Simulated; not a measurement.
# Mn6Si6Hf, PBE: a self-consistent calculation at fixed positions

Program: an electronic-structure code (development build), plane waves with its own PAW datasets. The cell is a known structure type with other elements put in, then strained and with its atoms displaced. It was generated, and needn't be a real material.

## Input

Lengths are in Å, energies in eV and positions fractional. Keys for the starting density, mixing and convergence are left out.

```yaml
crystal:
  lattice:
    - [2.572945, 4.474189, -0.005388]
    - [-2.580342, 4.47846, -0.015418]
    - [0.015808, -0.018932, 8.123339]
  atoms:
    - { symbol: Mn, position: [0.436553, 0.551652, 0.268134] }
    - { symbol: Mn, position: [0.536151, 0.908006, 0.259491] }
    - { symbol: Mn, position: [0.977341, 0.51252, 0.269978] }
    - { symbol: Mn, position: [0.056809, 0.501391, 0.785045] }
    - { symbol: Mn, position: [0.451415, 0.021211, 0.750826] }
    - { symbol: Mn, position: [0.523871, 0.485724, 0.778655] }
    - { symbol: Si, position: [0.378097, 0.286888, 0.52934] }
    - { symbol: Si, position: [0.699845, 0.653136, 0.558126] }
    - { symbol: Hf, position: [0.00861, 0.959337, 0.516966] }
    - { symbol: Si, position: [0.945492, 0.023629, 0.146144] }
    - { symbol: Si, position: [0.089353, 0.953486, 0.83365] }
    - { symbol: Si, position: [0.375063, 0.316837, 0.011451] }
    - { symbol: Si, position: [0.597173, 0.679193, 0.958653] }
kpoints:
  mp_grid: { grid: [4, 4, 3], shift: [0.5, 0.0, 0.5] }
magnetization:
  spin_polarized: false
scf:
  occupations: { method: fermi_dirac, width: 0.0129 }
  lower_state_search: "off"
hamiltonian:
  pseudopotentials: { kind: paw }
  xc: pbe
basis:
  ecutwfc: 420
```

## Result

- Free energy: -42928.2677 eV per cell, -3302.1744 eV per atom (its zero depends on the PAW datasets)
- Energy extrapolated to zero smearing: -42928.2613 eV per cell
- Valence electrons: 140
- k-points at the start of the run: 24
- Spin: not polarised

Electrons near each atom are the smooth valence density's integral over a sphere (radii in Å: Mn 1.40, Si 1.40, Hf 1.40). The spheres may overlap, only waves up to 11 Å⁻¹ are summed, and the values aren't ionic charges.

| Atom | Electrons |
|---|---|
| Mn 1 | 14.81 |
| Mn 2 | 14.91 |
| Mn 3 | 14.67 |
| Mn 4 | 15.06 |
| Mn 5 | 15.51 |
| Mn 6 | 15.52 |
| Si 7 | 3.61 |
| Si 8 | 3.64 |
| Hf 9 | 23.87 |
| Si 10 | 3.16 |
| Si 11 | 3.79 |
| Si 12 | 3.51 |
| Si 13 | 4.24 |

Long-wave Fourier components of the smooth valence density, as its integral over the cell times exp(-iG·r), in electrons:

| h k l | d, Å | Re | Im |
|---|---|---|---|
| 0 0 1 | 8.123 | -18.8 | 5.02 |
| 1 1 0 | 4.476 | -1.88 | 1.47 |
| 0 1 0 | 4.469 | -5.33 | 14.6 |
| 1 0 0 | 4.463 | -4.65 | -7.90 |
| 0 0 2 | 4.062 | -44.7 | 11.0 |
| 1 1 -1 | 3.928 | -11.8 | -5.08 |
| 0 1 -1 | 3.925 | -31.8 | -8.89 |
| 1 0 1 | 3.913 | -11.8 | -0.22 |
| 1 1 1 | 3.913 | -20.2 | -1.42 |
| 1 0 -1 | 3.910 | -24.7 | -0.13 |
| 0 1 1 | 3.906 | -8.15 | -2.66 |
| 1 1 -2 | 3.015 | 32.6 | 11.4 |
| 0 1 -2 | 3.014 | 35.3 | 11.4 |
| 1 0 2 | 3.006 | 36.0 | 0.25 |

This state isn't known to be the ground state.
